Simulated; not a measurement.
# FeO3Ba, PBE +U: a self-consistent calculation at fixed positions

Program: an electronic-structure code (development build), plane waves with its own PAW datasets. The cell is strained, with displaced atoms. It was generated, and needn't be a real material.

## Input

Lengths are in Å, energies in eV and positions fractional. Keys for the starting density, mixing and convergence are left out.

```yaml
crystal:
  lattice:
    - [4.017171, 0.096411, -0.03006]
    - [0.096411, 4.115317, 0.118603]
    - [-0.03006, 0.118603, 3.971544]
  atoms:
    - { symbol: Fe, position: [0.496114, 0.506071, 0.496503] }
    - { symbol: O, position: [0.486502, 0.491636, 0.998137] }
    - { symbol: O, position: [0.013025, 0.490509, 0.493034] }
    - { symbol: O, position: [0.508474, 0.000462, 0.495956] }
    - { symbol: Ba, position: [0.990092, 0.020488, 0.002205] }
kpoints:
  mp_grid: { grid: [5, 5, 5], shift: [0.0, 0.5, 0.0] }
magnetization:
  spin_polarized: true
scf:
  occupations: { method: cold, width: 0.0734 }
hamiltonian:
  pseudopotentials: { kind: paw }
  xc: pbe
  hubbard:
    projectors: all-electron-ortho-atomic
    sites: [{ species: Fe, l: d, u_eff: 5.5 }, { species: O, l: p, u_eff: 3.3 }]
basis:
  ecutwfc: 420
```

## Result

- Free energy: -12127.8429 eV per cell, -2425.5686 eV per atom (its zero depends on the PAW datasets)
- Energy extrapolated to zero smearing: -12127.8428 eV per cell
- Valence electrons: 44
- k-points at the start of the run: 63
- Spin: collinear
- Total spin moment of the cell: about 4.0 μB

Electrons near each atom are the smooth valence density's integral over a sphere (radii in Å: Fe 1.40, O 0.95, Ba 1.40). The spheres may overlap, only waves up to 11 Å⁻¹ are summed, and the values aren't ionic charges. The spin moments are the program's own, from other spheres that don't overlap.

| Atom | Electrons | Spin moment, μB |
|---|---|---|
| Fe 1 | 15.67 | 3.81 |
| O 2 | 5.68 | -0.05 |
| O 3 | 5.67 | -0.04 |
| O 4 | 5.64 | -0.12 |
| Ba 5 | 7.42 | 0.00 |

Long-wave Fourier components of the smooth valence density, as the integral over the cell of the density times exp(-iG·r), in electrons:

| h k l | d, Å | Re | Im |
|---|---|---|---|
| 0 1 0 | 4.106 | -12.5 | -0.81 |
| 1 0 0 | 4.013 | -12.5 | -0.58 |
| 0 0 1 | 3.966 | -12.5 | -0.65 |
| 1 1 0 | 2.942 | 9.70 | 0.60 |
| 0 1 1 | 2.941 | 9.70 | -0.58 |
| 1 0 -1 | 2.845 | 9.42 | 0.16 |
| 1 -1 0 | 2.804 | 9.23 | 2.22 |
| 1 0 1 | 2.797 | 9.25 | 0.27 |
| 0 1 -1 | 2.772 | 9.12 | -0.96 |
| 1 1 1 | 2.397 | 3.67 | 0.28 |
| 1 -1 -1 | 2.348 | 3.39 | -0.90 |
| 1 1 -1 | 2.330 | 3.38 | 0.16 |
| 1 -1 1 | 2.235 | 2.98 | -0.78 |
| 0 2 0 | 2.053 | 18.9 | -0.24 |

This state isn't known to be the ground state.
